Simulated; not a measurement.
# V2F6, PBEsol +U: a self-consistent calculation at fixed positions

Program: an electronic-structure code (development build), plane waves with its own PAW datasets. The cell is a known structure type with other elements put in, at an estimated volume. It was generated, and needn't be a real material.

## Input

Lengths are in Å, energies in eV and positions fractional. Keys for the starting density, mixing and convergence are left out.

```yaml
crystal:
  lattice:
    - [4.894527, 0.0, 0.0]
    - [-2.447264, 4.238786, 0.0]
    - [-2.447264, 1.412929, 4.228512]
  atoms:
    - { symbol: V, position: [0.0, 0.0, 0.0] }
    - { symbol: V, position: [0.5, 0.5, 0.5] }
    - { symbol: F, position: [0.1424, 0.6425, 0.2499] }
    - { symbol: F, position: [0.3575, 0.25, 0.2499] }
    - { symbol: F, position: [0.75, 0.8576, 0.2499] }
    - { symbol: F, position: [0.8576, 0.3575, 0.7501] }
    - { symbol: F, position: [0.6425, 0.75, 0.7501] }
    - { symbol: F, position: [0.25, 0.1424, 0.7501] }
kpoints:
  mp_grid: { grid: [5, 5, 4], shift: [0.5, 0.5, 0.0] }
magnetization:
  spin_polarized: true
scf:
  occupations: { method: methfessel_paxton, width: 0.0337 }
hamiltonian:
  pseudopotentials: { kind: paw }
  xc: pbesol
  hubbard:
    projectors: all-electron-ortho-atomic
    sites: [{ species: V, l: d, u_eff: 4.1 }]
    double_counting: amf
basis:
  ecutwfc: 420
```

## Result

- Free energy: -10581.5092 eV per cell, -1322.6887 eV per atom (its zero depends on the PAW datasets)
- Energy extrapolated to zero smearing: -10581.5092 eV per cell
- Valence electrons: 68
- k-points at the start of the run: 51 (the crystal's symmetry wasn't imposed)
- Spin: collinear, with every site's spin moment under 0.01 μB

Electrons near each atom are the smooth valence density's integral over a sphere (radii in Å: V 1.40, F 0.96). The spheres may overlap, only waves up to 11 Å⁻¹ are summed, and the values aren't ionic charges.

| Atom | Electrons |
|---|---|
| V 1 | 14.05 |
| V 2 | 14.04 |
| F 3 | 6.82 |
| F 4 | 6.82 |
| F 5 | 6.82 |
| F 6 | 6.82 |
| F 7 | 6.82 |
| F 8 | 6.82 |

Long-wave Fourier components of the smooth valence density, as its integral over the cell times exp(-iG·r), in electrons:

| h k l | d, Å | Re | Im |
|---|---|---|---|
| 0 0 1 | 4.229 | 0.02 | 0.00 |
| 0 1 1 | 3.524 | 24.7 | 0.00 |
| 1 -1 0 | 3.524 | 24.7 | 0.00 |
| 1 0 -1 | 3.524 | 24.7 | 0.00 |
| 1 -1 -2 | 2.539 | 9.11 | 0.00 |
| 0 1 -1 | 2.539 | 9.11 | 0.00 |
| 1 0 1 | 2.539 | 9.12 | 0.00 |
| 1 -2 -1 | 2.447 | 1.07 | 0.00 |
| 1 1 0 | 2.447 | 1.08 | 0.00 |
| 2 -1 -1 | 2.447 | 1.08 | 0.00 |
| 1 -2 -2 | 2.118 | -18.8 | 0.00 |
| 1 -2 0 | 2.118 | 18.8 | 0.00 |
| 1 1 1 | 2.118 | 18.8 | 0.00 |
| 1 1 -1 | 2.118 | -18.8 | 0.00 |

This state isn't known to be the ground state.
